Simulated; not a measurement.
# ScSi2, B3LYP: a self-consistent calculation at fixed positions

Program: an electronic-structure code (development build), plane waves with its own PAW datasets. The system is an isolated atom, molecule or cluster in a periodic box.

## Input

Lengths are in Å, energies in eV and positions fractional. Keys for the starting density, mixing and convergence are left out.

```yaml
crystal:
  lattice:
    - [11.52173, 0.0, 0.0]
    - [0.0, 11.52173, 0.0]
    - [0.0, 0.0, 11.52173]
  atoms:
    - { symbol: Sc, position: [0.5, 0.5, 0.5] }
    - { symbol: Si, position: [0.322375951, 0.397448679, 0.616488577] }
    - { symbol: Si, position: [0.677624049, 0.397448679, 0.383511423] }
kpoints:
  mp_grid: { grid: [1, 1, 1], shift: [0, 0, 0] }
magnetization:
  spin_polarized: true
scf:
  occupations: { method: gaussian, width: 0.1451 }
hamiltonian:
  pseudopotentials: { kind: paw }
  xc: b3lyp
basis:
  ecutwfc: 420
```

## Result

- Free energy: -3413.8099 eV per cell, -1137.9366 eV per atom (its zero depends on the PAW datasets)
- Energy extrapolated to zero smearing: -3413.8099 eV per cell
- Valence electrons: 19
- k-points at the start of the run: 1
- Spin: collinear
- Total spin moment of the cell: about 5.0 μB

Electrons near each atom are the smooth valence density's integral over a sphere (radii in Å: Sc 1.40, Si 1.40). The spheres may overlap, only waves up to 11 Å⁻¹ are summed, and the values aren't ionic charges. The spin moments are the program's own, from other spheres that don't overlap.

| Atom | Electrons | Spin moment, μB |
|---|---|---|
| Sc 1 | 9.31 | 0.76 |
| Si 2 | 2.75 | 0.78 |
| Si 3 | 2.75 | 0.78 |

Long-wave Fourier components of the smooth valence density, as its integral over the cell times exp(-iG·r), in electrons:

| h k l | d, Å | Re | Im |
|---|---|---|---|
| 0 0 1 | 11.522 | -15.8 | 0.00 |
| 0 1 0 | 11.522 | -16.2 | -4.67 |
| 1 0 0 | 11.522 | -13.5 | 0.00 |
| 0 1 1 | 8.147 | 13.8 | 3.18 |
| 0 1 -1 | 8.147 | 13.8 | 3.18 |
| 1 0 1 | 8.147 | 16.1 | 0.00 |
| 1 0 -1 | 8.147 | 7.73 | 0.00 |
| 1 1 0 | 8.147 | 12.1 | 1.95 |
| 1 -1 0 | 8.147 | 12.1 | -1.95 |
| 1 1 1 | 6.652 | -14.0 | -3.57 |
| 1 1 -1 | 6.652 | -7.88 | 0.85 |
| 1 -1 1 | 6.652 | -14.0 | 3.57 |
| 1 -1 -1 | 6.652 | -7.88 | -0.85 |
| 0 0 2 | 5.761 | 9.57 | 0.00 |

This state isn't known to be the ground state.
